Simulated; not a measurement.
# O4TbBi2Br, PBE: a self-consistent calculation at fixed positions

Program: an electronic-structure code (development build), plane waves with its own PAW datasets. The cell is a known structure type with other elements put in, then strained and with its atoms displaced. It was generated, and needn't be a real material.

## Input

Lengths are in Å, energies in eV and positions fractional. Keys for the starting density, mixing and convergence are left out.

```yaml
crystal:
  lattice:
    - [3.836834, -0.013071, 0.008028]
    - [-0.013071, 3.620651, -0.029749]
    - [0.019637, -0.072773, 9.300662]
  atoms:
    - { symbol: O, position: [0.468234, 0.935819, 0.834085] }
    - { symbol: O, position: [0.971664, 0.49754, 0.845304] }
    - { symbol: O, position: [0.537406, 0.914445, 0.159354] }
    - { symbol: O, position: [0.969399, 0.508412, 0.129418] }
    - { symbol: Tb, position: [0.023939, 0.022177, 0.979164] }
    - { symbol: Bi, position: [0.493282, 0.474579, 0.741082] }
    - { symbol: Bi, position: [0.396751, 0.485482, 0.291387] }
    - { symbol: Br, position: [0.030781, 0.076038, 0.484173] }
kpoints:
  mp_grid: { grid: [5, 5, 2], shift: [0.5, 0.0, 0.5] }
magnetization:
  spin_polarized: false
scf:
  occupations: { method: gaussian, width: 0.262 }
  lower_state_search: "off"
hamiltonian:
  pseudopotentials: { kind: paw }
  xc: pbe
basis:
  ecutwfc: 420
```

## Result

- Free energy: -39785.4064 eV per cell, -4973.1758 eV per atom (its zero depends on the PAW datasets)
- Energy extrapolated to zero smearing: -39785.0177 eV per cell
- Valence electrons: 80
- k-points at the start of the run: 25
- Spin: not polarised

Electrons near each atom are the smooth valence density's integral over a sphere (radii in Å: O 0.95, Tb 1.40, Bi 1.40, Br 1.40). The spheres may overlap, only waves up to 11 Å⁻¹ are summed, and the values aren't ionic charges.

| Atom | Electrons |
|---|---|
| O 1 | 5.93 |
| O 2 | 5.83 |
| O 3 | 5.64 |
| O 4 | 5.64 |
| Tb 5 | 17.13 |
| Bi 6 | 13.29 |
| Bi 7 | 12.82 |
| Br 8 | 6.17 |

Long-wave Fourier components of the smooth valence density, as its integral over the cell times exp(-iG·r), in electrons:

| h k l | d, Å | Re | Im |
|---|---|---|---|
| 0 0 1 | 9.300 | 20.4 | 2.75 |
| 0 0 2 | 4.650 | -8.35 | 8.35 |
| 1 0 0 | 3.837 | 0.19 | -7.07 |
| 0 1 0 | 3.620 | -2.99 | -1.30 |
| 1 0 1 | 3.552 | 9.79 | 1.13 |
| 1 0 -1 | 3.542 | 15.7 | 1.86 |
| 0 1 -1 | 3.392 | 9.27 | 1.68 |
| 0 1 1 | 3.356 | 12.0 | 3.57 |
| 0 0 3 | 3.100 | -1.99 | -1.15 |
| 1 0 2 | 2.965 | 33.7 | 3.03 |
| 1 0 -2 | 2.953 | 24.2 | 0.58 |
| 0 1 -2 | 2.879 | 23.6 | -3.58 |
| 0 1 2 | 2.835 | 26.4 | -1.67 |
| 1 -1 0 | 2.642 | 10.0 | 5.32 |

This state isn't known to be the ground state.
